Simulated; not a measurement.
# ZrIn3, r2SCAN: a self-consistent calculation at fixed positions

Program: an electronic-structure code (development build), plane waves with its own PAW datasets. The cell is a known structure type with other elements put in, then strained and with its atoms displaced. It was generated, and needn't be a real material.

## Input

Lengths are in Å, energies in eV and positions fractional. Keys for the starting density, mixing and convergence are left out.

```yaml
crystal:
  lattice:
    - [4.662907, 0.025645, 0.010335]
    - [0.025645, 4.702868, -0.058107]
    - [0.010335, -0.058107, 4.690666]
  atoms:
    - { symbol: Zr, position: [0.078459, 0.047958, 0.984206] }
    - { symbol: In, position: [0.029412, 0.489343, 0.496583] }
    - { symbol: In, position: [0.459909, 0.987319, 0.495093] }
    - { symbol: In, position: [0.476951, 0.454124, 0.01094] }
kpoints:
  mp_grid: { grid: [4, 4, 4], shift: [0.0, 0.0, 0.5] }
magnetization:
  spin_polarized: false
scf:
  occupations: { method: fermi_dirac }
  lower_state_search: "off"
hamiltonian:
  pseudopotentials: { kind: paw }
  xc: r2scan
basis:
  ecutwfc: 500
```

## Result

- Free energy: -21030.3897 eV per cell, -5257.5974 eV per atom (its zero depends on the PAW datasets)
- Energy extrapolated to zero smearing: -21030.3511 eV per cell
- Valence electrons: 51
- k-points at the start of the run: 32
- Spin: not polarised

Electrons near each atom are the smooth valence density's integral over a sphere (radii in Å: Zr 1.40, In 1.40). The spheres may overlap, only waves up to 11 Å⁻¹ are summed, and the values aren't ionic charges.

| Atom | Electrons |
|---|---|
| Zr 1 | 9.93 |
| In 2 | 11.45 |
| In 3 | 11.49 |
| In 4 | 11.52 |

Long-wave Fourier components of the smooth valence density, as its integral over the cell times exp(-iG·r), in electrons:

| h k l | d, Å | Re | Im |
|---|---|---|---|
| 0 1 0 | 4.702 | -1.46 | -5.38 |
| 0 0 1 | 4.690 | -1.52 | -0.35 |
| 1 0 0 | 4.663 | -2.28 | -9.97 |
| 0 1 -1 | 3.362 | -1.75 | -5.57 |
| 1 1 0 | 3.329 | -4.10 | -3.05 |
| 1 0 1 | 3.314 | -2.46 | 0.44 |
| 1 0 -1 | 3.299 | -2.75 | -1.94 |
| 1 -1 0 | 3.293 | -1.58 | -1.80 |
| 0 1 1 | 3.280 | -1.70 | -3.29 |
| 1 1 -1 | 2.733 | 22.7 | 0.35 |
| 1 -1 1 | 2.721 | 25.3 | -2.12 |
| 1 1 1 | 2.696 | 23.3 | 0.91 |
| 1 -1 -1 | 2.669 | 24.7 | -2.83 |
| 0 2 0 | 2.351 | 19.9 | 2.55 |

This state isn't known to be the ground state.
